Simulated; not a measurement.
# Sn2Ti2Pt2O2Na5SNi, a composed functional: a self-consistent calculation at fixed positions

Program: an electronic-structure code (development build), plane waves with its own PAW datasets. The cell is a stack of two films. It was generated, and needn't be a real material.

## Input

Lengths are in Å, energies in eV and positions fractional. Keys for the starting density, mixing and convergence are left out.

```yaml
crystal:
  lattice:
    - [4.360152, 0.038765, 0.002025]
    - [-0.038765, -4.343582, 0.029659]
    - [0.006783, -0.099359, 14.647771]
  atoms:
    - { symbol: Sn, position: [0.354664, 0.898772, 0.05951] }
    - { symbol: Sn, position: [0.854071, 0.41592, 0.238579] }
    - { symbol: Ti, position: [0.864692, 0.389, 0.058539] }
    - { symbol: Ti, position: [0.321313, 0.888279, 0.245215] }
    - { symbol: Pt, position: [0.356166, 0.428983, 0.133444] }
    - { symbol: Pt, position: [0.838878, 0.869745, 0.343312] }
    - { symbol: O, position: [0.270644, 0.437517, 0.762906] }
    - { symbol: O, position: [0.205651, 0.440436, 0.51431] }
    - { symbol: Na, position: [0.725925, 0.434385, 0.786139] }
    - { symbol: Na, position: [0.22658, 0.916166, 0.781878] }
    - { symbol: Na, position: [0.745406, 0.454941, 0.490681] }
    - { symbol: Na, position: [0.268613, 0.893657, 0.50077] }
    - { symbol: S, position: [0.717315, 0.944049, 0.936414] }
    - { symbol: Na, position: [0.228723, 0.40207, 0.926106] }
    - { symbol: Ni, position: [0.218218, 0.42631, 0.639021] }
kpoints:
  mp_grid: { grid: [4, 4, 2], shift: [0.5, 0.0, 0.0] }
magnetization:
  spin_polarized: false
scf:
  occupations: { method: methfessel_paxton, width: 0.0539 }
  lower_state_search: "off"
hamiltonian:
  pseudopotentials: { kind: paw }
  xc: { exchange: { pbe: 0.86, slater: 0.14 }, correlation: lyp }
basis:
  ecutwfc: 420
```

## Result

- Free energy: -57149.4882 eV per cell, -3809.9659 eV per atom (its zero depends on the PAW datasets)
- Energy extrapolated to zero smearing: -57149.4864 eV per cell
- Valence electrons: 169
- k-points at the start of the run: 16
- Spin: not polarised

Electrons near each atom are the smooth valence density's integral over a sphere (radii in Å: Sn 1.40, Ti 1.40, Pt 1.40, O 0.95, Na 1.40, S 1.32, Ni 1.38). The spheres may overlap, only waves up to 11 Å⁻¹ are summed, and the values aren't ionic charges.

| Atom | Electrons |
|---|---|
| Sn 1 | 12.89 |
| Sn 2 | 12.61 |
| Ti 3 | 11.21 |
| Ti 4 | 10.98 |
| Pt 5 | 17.70 |
| Pt 6 | 17.07 |
| O 7 | 5.68 |
| O 8 | 5.63 |
| Na 9 | 8.57 |
| Na 10 | 8.51 |
| Na 11 | 8.58 |
| Na 12 | 8.61 |
| S 13 | 5.40 |
| Na 14 | 8.51 |
| Ni 15 | 18.02 |

Long-wave Fourier components of the smooth valence density, as its integral over the cell times exp(-iG·r), in electrons:

| h k l | d, Å | Re | Im |
|---|---|---|---|
| 0 0 1 | 14.647 | 9.33 | -19.1 |
| 0 0 2 | 7.323 | -6.95 | -18.1 |
| 0 0 3 | 4.882 | -5.99 | -7.52 |
| 1 0 0 | 4.360 | 3.83 | -29.8 |
| 0 1 0 | 4.343 | -31.8 | -5.50 |
| 1 0 1 | 4.180 | 8.92 | -3.17 |
| 0 1 1 | 4.179 | 12.6 | -22.5 |
| 1 0 -1 | 4.177 | -32.9 | -2.97 |
| 0 1 -1 | 4.148 | -12.9 | 5.96 |
| 0 1 2 | 3.758 | -17.8 | 27.0 |
| 1 0 2 | 3.748 | -36.4 | 7.69 |
| 1 0 -2 | 3.744 | 29.4 | -13.7 |
| 0 1 -2 | 3.713 | 18.8 | -31.4 |
| 0 0 4 | 3.662 | 14.5 | -17.7 |

This state isn't known to be the ground state.
